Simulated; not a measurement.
# TbAl2Si2, a composed functional: a self-consistent calculation at fixed positions

Program: an electronic-structure code (development build), plane waves with its own PAW datasets. The cell matches entry 1521449 of the Crystallography Open Database, at 1.011 times its volume per atom.

## Input

Lengths are in Å, energies in eV and positions fractional. Keys for the starting density, mixing and convergence are left out.

```yaml
crystal:
  lattice:
    - [4.19895524, 0.0, 0.0]
    - [-2.09947762, 3.63640162, 0.0]
    - [0.0, 0.0, 6.61957667]
  atoms:
    - { symbol: Tb, position: [0.0, 0.0, 0.0] }
    - { symbol: Al, position: [0.3333, 0.6667, 0.6442] }
    - { symbol: Al, position: [0.6667, 0.3333, 0.3558] }
    - { symbol: Si, position: [0.3333, 0.6667, 0.2602] }
    - { symbol: Si, position: [0.6667, 0.3333, 0.7398] }
kpoints:
  mp_grid: { grid: [5, 5, 3], shift: [0.0, 0.0, 0.5] }
magnetization:
  spin_polarized: false
scf:
  occupations: { method: fermi_dirac }
  lower_state_search: "off"
hamiltonian:
  pseudopotentials: { kind: paw }
  xc: { exchange: rpw86, correlation: none }
basis:
  ecutwfc: 420
```

## Result

- Free energy: -12237.6124 eV per cell, -2447.5225 eV per atom (its zero depends on the PAW datasets)
- Energy extrapolated to zero smearing: -12237.4965 eV per cell
- Valence electrons: 33
- k-points at the start of the run: 24
- Spin: not polarised

Electrons near each atom are the smooth valence density's integral over a sphere (radii in Å: Tb 1.40, Al 1.40, Si 1.40). The spheres may overlap, only waves up to 11 Å⁻¹ are summed, and the values aren't ionic charges.

| Atom | Electrons |
|---|---|
| Tb 1 | 16.89 |
| Al 2 | 2.22 |
| Al 3 | 2.22 |
| Si 4 | 3.60 |
| Si 5 | 3.60 |

Long-wave Fourier components of the smooth valence density, as its integral over the cell times exp(-iG·r), in electrons:

| h k l | d, Å | Re | Im |
|---|---|---|---|
| 0 0 1 | 6.620 | 13.7 | 0.00 |
| 1 -1 0 | 3.636 | 10.4 | 0.00 |
| 0 1 0 | 3.636 | 10.4 | 0.00 |
| 1 0 0 | 3.636 | 10.4 | 0.00 |
| 0 0 2 | 3.310 | 9.10 | 0.00 |
| 1 -1 1 | 3.187 | 14.1 | 0.00 |
| 1 -1 -1 | 3.187 | 11.2 | 0.00 |
| 0 1 1 | 3.187 | 14.2 | 0.00 |
| 0 1 -1 | 3.187 | 11.2 | 0.00 |
| 1 0 1 | 3.187 | 11.2 | 0.00 |
| 1 0 -1 | 3.187 | 14.2 | 0.00 |
| 1 -1 2 | 2.448 | 10.4 | 0.00 |
| 1 -1 -2 | 2.448 | 10.2 | 0.00 |
| 0 1 2 | 2.448 | 10.4 | 0.00 |

This state isn't known to be the ground state.
